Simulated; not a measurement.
# B3Pt6Nd3, a composed functional: a self-consistent calculation at fixed positions

Program: an electronic-structure code (development build), plane waves with its own PAW datasets. The cell matches entry 1511261 of the Crystallography Open Database, at 0.992 times its volume per atom.

## Input

Lengths are in Å, energies in eV and positions fractional. Keys for the starting density, mixing and convergence are left out.

```yaml
crystal:
  lattice:
    - [5.41014218, 0.0, 0.0]
    - [-2.70507109, 4.68531558, 0.0]
    - [0.0, 0.0, 7.85947778]
  symmetry: { detect: false, time_reversal: true }
  atoms:
    - { symbol: B, position: [0.5, 0.0, 0.5] }
    - { symbol: B, position: [0.5, 0.5, 0.83333] }
    - { symbol: B, position: [0.0, 0.5, 0.16667] }
    - { symbol: Pt, position: [0.1502, 0.3004, 0.0] }
    - { symbol: Pt, position: [0.8498, 0.1502, 0.33333] }
    - { symbol: Pt, position: [0.6996, 0.8498, 0.66667] }
    - { symbol: Pt, position: [0.8498, 0.6996, 0.0] }
    - { symbol: Pt, position: [0.1502, 0.8498, 0.33333] }
    - { symbol: Pt, position: [0.3004, 0.1502, 0.66667] }
    - { symbol: Nd, position: [0.5, 0.0, 0.0], spin: 3.0 }
    - { symbol: Nd, position: [0.5, 0.5, 0.33333], spin: 3.0 }
    - { symbol: Nd, position: [0.0, 0.5, 0.66667], spin: 3.0 }
kpoints:
  mp_grid: { grid: [4, 4, 3], shift: [0.0, 0.0, 0.5] }
magnetization:
  spin_polarized: true
scf:
  occupations: { method: fermi_dirac, width: 0.0943 }
  lower_state_search: standard
hamiltonian:
  pseudopotentials: { kind: paw }
  xc:
    exchange: { pbe: { weight: 1.0, kappa: 0.694, mu: 0.121 } }
    correlation: { pbesol: 1.0 }
basis:
  ecutwfc: 420
```

## Result

- Free energy: -96433.0960 eV per cell, -8036.0913 eV per atom (its zero depends on the PAW datasets)
- Energy extrapolated to zero smearing: -96432.7987 eV per cell
- Valence electrons: 159
- k-points at the start of the run: 26
- Spin: collinear
- Total spin moment of the cell: about 9.8 μB

Electrons near each atom are the smooth valence density's integral over a sphere (radii in Å: B 1.15, Pt 1.40, Nd 1.40). The spheres may overlap, only waves up to 11 Å⁻¹ are summed, and the values aren't ionic charges. The spin moments are the program's own, from other spheres that don't overlap.

| Atom | Electrons | Spin moment, μB |
|---|---|---|
| B 1 | 3.21 | -0.01 |
| B 2 | 3.21 | -0.01 |
| B 3 | 3.21 | -0.01 |
| Pt 4 | 17.21 | -0.02 |
| Pt 5 | 17.21 | -0.02 |
| Pt 6 | 17.21 | -0.02 |
| Pt 7 | 17.21 | -0.02 |
| Pt 8 | 17.21 | -0.02 |
| Pt 9 | 17.21 | -0.02 |
| Nd 10 | 11.61 | 3.18 |
| Nd 11 | 11.61 | 3.18 |
| Nd 12 | 11.61 | 3.18 |

Long-wave Fourier components of the smooth valence density, as the integral over the cell of the density times exp(-iG·r), in electrons:

| h k l | d, Å | Re | Im |
|---|---|---|---|
| 1 0 0 | 4.685 | 12.8 | 0.00 |
| 1 -1 0 | 4.685 | 12.8 | 0.00 |
| 0 1 0 | 4.685 | 12.8 | 0.00 |
| 1 0 1 | 4.024 | 5.15 | -8.92 |
| 1 0 -1 | 4.024 | 5.15 | 8.92 |
| 1 -1 1 | 4.024 | 5.15 | 8.92 |
| 1 -1 -1 | 4.024 | 5.15 | -8.92 |
| 0 1 1 | 4.024 | -10.3 | 0.00 |
| 0 1 -1 | 4.024 | -10.3 | 0.00 |
| 1 0 2 | 3.011 | 1.85 | 3.21 |
| 1 0 -2 | 3.011 | 1.85 | -3.21 |
| 1 -1 2 | 3.011 | 1.85 | -3.21 |
| 1 -1 -2 | 3.011 | 1.85 | 3.21 |
| 0 1 2 | 3.011 | -3.70 | 0.00 |

This state isn't known to be the ground state. An open f shell has many self-consistent states, and a run often ends in a higher one.
